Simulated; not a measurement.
# Ag4Tl2Au2, r2SCAN0: a self-consistent calculation at fixed positions

Program: an electronic-structure code (development build), plane waves with its own PAW datasets. The cell is a known structure type with other elements put in, at an estimated volume. It was generated, and needn't be a real material.

## Input

Lengths are in Å, energies in eV and positions fractional. Keys for the starting density, mixing and convergence are left out.

```yaml
crystal:
  lattice:
    - [4.250325, 0.0, 0.0]
    - [0.0, 4.250325, 0.0]
    - [0.0, 0.0, 9.072069]
  atoms:
    - { symbol: Ag, position: [0.25, 0.25, 0.81824] }
    - { symbol: Ag, position: [0.75, 0.75, 0.18176] }
    - { symbol: Tl, position: [0.75, 0.75, 0.7625] }
    - { symbol: Tl, position: [0.25, 0.25, 0.2375] }
    - { symbol: Ag, position: [0.75, 0.25, 0.5] }
    - { symbol: Ag, position: [0.25, 0.75, 0.5] }
    - { symbol: Au, position: [0.75, 0.25, 0.0] }
    - { symbol: Au, position: [0.25, 0.75, 0.0] }
kpoints:
  mp_grid: { grid: [3, 3, 1], shift: [0, 0, 0] }
magnetization:
  spin_polarized: false
scf:
  occupations: { method: methfessel_paxton, width: 0.0277 }
hamiltonian:
  pseudopotentials: { kind: paw }
  xc: r2scan0
basis:
  ecutwfc: 500
```

## Result

The hybrid ran on the mesh above. Its free energy and density were then corrected to a 4×4×2 mesh, by adding the change that an r2SCAN run showed between the two meshes.

- Free energy: -79644.9977 eV per cell, -9955.6247 eV per atom (its zero depends on the PAW datasets)
- Valence electrons: 140
- k-points at the start of the run: 3
- Spin: not polarised

Electrons near each atom are the smooth valence density's integral over a sphere (radii in Å: Ag 1.40, Tl 1.40, Au 1.40). The spheres may overlap, only waves up to 11 Å⁻¹ are summed, and the values aren't ionic charges.

| Atom | Electrons |
|---|---|
| Ag 1 | 18.19 |
| Ag 2 | 18.19 |
| Tl 3 | 11.30 |
| Tl 4 | 11.30 |
| Ag 5 | 17.93 |
| Ag 6 | 17.93 |
| Au 7 | 18.00 |
| Au 8 | 18.00 |

Long-wave Fourier components of the smooth valence density, as its integral over the cell times exp(-iG·r), in electrons:

| h k l | d, Å | Re | Im |
|---|---|---|---|
| 0 0 1 | 9.072 | 16.6 | 0.00 |
| 0 0 2 | 4.536 | 22.4 | 0.00 |
| 0 1 1 | 3.849 | 9.46 | 0.00 |
| 0 1 -1 | 3.849 | -9.46 | 0.00 |
| 1 0 1 | 3.849 | 9.46 | 0.00 |
| 1 0 -1 | 3.849 | -9.46 | 0.00 |
| 0 1 2 | 3.102 | 17.4 | 0.00 |
| 0 1 -2 | 3.102 | -17.4 | 0.00 |
| 1 0 2 | 3.102 | 17.4 | 0.00 |
| 1 0 -2 | 3.102 | -17.4 | 0.00 |
| 0 0 3 | 3.024 | -29.5 | 0.00 |
| 1 1 0 | 3.005 | 9.70 | 0.00 |
| 1 -1 0 | 3.005 | -9.70 | 0.00 |
| 1 1 1 | 2.853 | -13.1 | 0.00 |

This state isn't known to be the ground state.
